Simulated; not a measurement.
# Eu2Cd4, PBE: a self-consistent calculation at fixed positions

Program: an electronic-structure code (development build), plane waves with its own PAW datasets. The cell is a known structure type with other elements put in, then strained and with its atoms displaced. It was generated, and needn't be a real material.

## Input

Lengths are in Å, energies in eV and positions fractional. Keys for the starting density, mixing and convergence are left out.

```yaml
crystal:
  lattice:
    - [-2.794207, 4.351931, 4.341243]
    - [5.337684, -0.050278, -0.10311]
    - [2.712199, 4.336673, -4.376151]
  atoms:
    - { symbol: Eu, position: [0.301945, 0.024427, 0.210488] }
    - { symbol: Eu, position: [0.727861, 0.012095, 0.787393] }
    - { symbol: Cd, position: [0.28867, 0.418708, 0.574816] }
    - { symbol: Cd, position: [0.933142, 0.28431, 0.261165] }
    - { symbol: Cd, position: [0.731129, 0.748348, 0.429441] }
    - { symbol: Cd, position: [0.108007, 0.669869, 0.745172] }
kpoints:
  mp_grid: { grid: [3, 4, 3], shift: [0.5, 0.5, 0.5] }
magnetization:
  spin_polarized: false
scf:
  occupations: { method: fermi_dirac }
  lower_state_search: "off"
hamiltonian:
  pseudopotentials: { kind: paw }
  xc: pbe
basis:
  ecutwfc: 420
```

## Result

- Free energy: -50537.3947 eV per cell, -8422.8991 eV per atom (its zero depends on the PAW datasets)
- Energy extrapolated to zero smearing: -50536.4270 eV per cell
- Valence electrons: 114
- k-points at the start of the run: 18
- Spin: not polarised

Electrons near each atom are the smooth valence density's integral over a sphere (radii in Å: Eu 1.40, Cd 1.40). The spheres may overlap, only waves up to 11 Å⁻¹ are summed, and the values aren't ionic charges.

| Atom | Electrons |
|---|---|
| Eu 1 | 14.64 |
| Eu 2 | 14.63 |
| Cd 3 | 18.75 |
| Cd 4 | 18.81 |
| Cd 5 | 18.85 |
| Cd 6 | 18.69 |

Long-wave Fourier components of the smooth valence density, as its integral over the cell times exp(-iG·r), in electrons:

| h k l | d, Å | Re | Im |
|---|---|---|---|
| 0 0 1 | 6.142 | -27.3 | 0.52 |
| 1 0 0 | 6.089 | 17.4 | -2.94 |
| 1 -1 -1 | 4.615 | -15.8 | -5.40 |
| 1 -1 0 | 4.585 | -2.32 | 20.9 |
| 0 1 1 | 4.507 | -1.25 | -18.5 |
| 0 1 0 | 4.457 | -1.10 | 3.90 |
| 1 0 1 | 4.344 | 10.2 | -1.63 |
| 1 0 -1 | 4.305 | -5.14 | 0.23 |
| 2 -1 -1 | 3.184 | -29.1 | -4.95 |
| 2 -1 0 | 3.182 | -39.4 | 14.1 |
| 1 -1 -2 | 3.173 | 42.8 | -1.40 |
| 0 1 2 | 3.144 | -29.2 | 17.5 |
| 1 -1 1 | 3.143 | -27.4 | -17.8 |
| 0 1 -1 | 3.094 | 33.0 | 2.53 |

This state isn't known to be the ground state.
